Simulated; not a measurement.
# Cr2F6, r2SCAN: a self-consistent calculation at fixed positions

Program: an electronic-structure code (development build), plane waves with its own PAW datasets. The cell matches entry 2102654 of the Crystallography Open Database, at 1.036 times its volume per atom.

## Input

Lengths are in Å, energies in eV and positions fractional. Keys for the starting density, mixing and convergence are left out.

```yaml
crystal:
  lattice:
    - [2.45842859, 1.41937534, 4.46321683]
    - [-2.45842859, 1.41937534, 4.46321683]
    - [0.0, -2.83875068, 4.46321683]
  atoms:
    - { symbol: Cr, position: [0.0, 0.0, 0.0], spin: 3.0 }
    - { symbol: Cr, position: [0.5, 0.5, 0.5], spin: -3.0 }
    - { symbol: F, position: [0.8838, 0.6162, 0.25] }
    - { symbol: F, position: [0.25, 0.8838, 0.6162] }
    - { symbol: F, position: [0.6162, 0.25, 0.8838] }
    - { symbol: F, position: [0.1162, 0.3838, 0.75] }
    - { symbol: F, position: [0.75, 0.1162, 0.3838] }
    - { symbol: F, position: [0.3838, 0.75, 0.1162] }
kpoints:
  mp_grid: { grid: [5, 5, 5], shift: [0.0, 0.0, 0.0] }
magnetization:
  spin_polarized: true
scf:
  occupations: { method: methfessel_paxton, width: 0.0117 }
hamiltonian:
  pseudopotentials: { kind: paw }
  xc: r2scan
basis:
  ecutwfc: 500
```

## Result

- Free energy: -11631.3825 eV per cell, -1453.9228 eV per atom (its zero depends on the PAW datasets)
- Energy extrapolated to zero smearing: -11631.3825 eV per cell
- Valence electrons: 70
- k-points at the start of the run: 23
- Spin: collinear
- Total spin moment of the cell: about 0.0 μB

Electrons near each atom are the smooth valence density's integral over a sphere (radii in Å: Cr 1.40, F 0.96). The spheres may overlap, only waves up to 11 Å⁻¹ are summed, and the values aren't ionic charges. The spin moments are the program's own, from other spheres that don't overlap.

| Atom | Electrons | Spin moment, μB |
|---|---|---|
| Cr 1 | 14.07 | 2.39 |
| Cr 2 | 14.07 | -2.39 |
| F 3 | 6.78 | 0.00 |
| F 4 | 6.78 | 0.00 |
| F 5 | 6.78 | 0.00 |
| F 6 | 6.78 | 0.00 |
| F 7 | 6.78 | 0.00 |
| F 8 | 6.78 | 0.00 |

Long-wave Fourier components of the smooth valence density, as its integral over the cell times exp(-iG·r), in electrons:

| h k l | d, Å | Re | Im |
|---|---|---|---|
| 1 1 0 | 3.593 | 24.1 | 0.00 |
| 0 1 1 | 3.593 | 24.1 | 0.00 |
| 1 0 1 | 3.593 | 24.1 | 0.00 |
| 1 2 1 | 2.632 | 13.4 | 0.00 |
| 1 1 2 | 2.632 | 13.4 | 0.00 |
| 2 1 1 | 2.632 | 13.4 | 0.00 |
| 0 1 -1 | 2.458 | 2.08 | 0.00 |
| 1 0 -1 | 2.458 | 2.08 | 0.00 |
| 1 -1 0 | 2.458 | 2.08 | 0.00 |
| 2 2 2 | 2.232 | -12.0 | 0.00 |
| 1 2 0 | 2.153 | 21.4 | 0.00 |
| 0 1 2 | 2.153 | 21.4 | 0.00 |
| 0 2 1 | 2.153 | -21.4 | 0.00 |
| 1 0 2 | 2.153 | -21.4 | 0.00 |

This state isn't known to be the ground state.
